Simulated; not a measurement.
# Ga2K2S4, PBE: a self-consistent calculation at fixed positions

Program: an electronic-structure code (development build), plane waves with its own PAW datasets. The cell is a known structure type with other elements put in, then strained and with its atoms displaced. It was generated, and needn't be a real material.

## Input

Lengths are in Å, energies in eV and positions fractional. Keys for the starting density, mixing and convergence are left out.

```yaml
crystal:
  lattice:
    - [3.818354, 6.102346, 0.002993]
    - [3.60445, -5.972292, 0.052604]
    - [2.264972, 0.06247, -5.422546]
  atoms:
    - { symbol: Ga, position: [0.996538, 0.005406, 0.74314] }
    - { symbol: Ga, position: [0.993529, 0.972037, 0.282636] }
    - { symbol: K, position: [0.36299, 0.649516, 0.767261] }
    - { symbol: K, position: [0.644232, 0.374395, 0.268197] }
    - { symbol: S, position: [0.300069, 0.085769, 0.90081] }
    - { symbol: S, position: [0.912713, 0.717993, 0.588653] }
    - { symbol: S, position: [0.713378, 0.924582, 0.109364] }
    - { symbol: S, position: [0.076462, 0.258881, 0.390839] }
kpoints:
  mp_grid: { grid: [3, 3, 4], shift: [0.5, 0.5, 0.5] }
magnetization:
  spin_polarized: false
scf:
  occupations: { method: gaussian, width: 0.0434 }
  lower_state_search: "off"
hamiltonian:
  pseudopotentials: { kind: paw }
  xc: pbe
basis:
  ecutwfc: 420
```

## Result

- Free energy: -14256.8208 eV per cell, -1782.1026 eV per atom (its zero depends on the PAW datasets)
- Energy extrapolated to zero smearing: -14256.8208 eV per cell
- Valence electrons: 68
- k-points at the start of the run: 18
- Spin: not polarised

Electrons near each atom are the smooth valence density's integral over a sphere (radii in Å: Ga 1.40, K 1.40, S 1.32). The spheres may overlap, only waves up to 11 Å⁻¹ are summed, and the values aren't ionic charges.

| Atom | Electrons |
|---|---|
| Ga 1 | 12.30 |
| Ga 2 | 12.75 |
| K 3 | 7.77 |
| K 4 | 7.77 |
| S 5 | 5.26 |
| S 6 | 5.58 |
| S 7 | 5.30 |
| S 8 | 5.54 |

Long-wave Fourier components of the smooth valence density, as the integral over the cell of the density times exp(-iG·r), in electrons:

| h k l | d, Å | Re | Im |
|---|---|---|---|
| 1 0 0 | 6.046 | 19.7 | 1.32 |
| 1 -1 0 | 6.034 | 26.5 | -1.22 |
| 0 1 0 | 5.896 | 20.8 | 1.93 |
| 0 0 1 | 5.439 | -2.95 | -0.52 |
| 1 0 1 | 4.960 | 2.33 | -2.48 |
| 0 1 1 | 4.846 | -5.76 | 0.79 |
| 1 -1 1 | 4.058 | -8.67 | 1.05 |
| 1 -1 -1 | 4.023 | 1.61 | 2.62 |
| 1 1 1 | 3.578 | -1.12 | 0.13 |
| 2 -1 0 | 3.517 | 27.8 | 0.48 |
| 1 0 -1 | 3.499 | -19.6 | -0.91 |
| 0 1 -1 | 3.480 | 11.5 | -0.31 |
| 1 1 0 | 3.434 | 22.0 | 0.75 |
| 1 -2 0 | 3.428 | 26.4 | -0.06 |

This state isn't known to be the ground state.
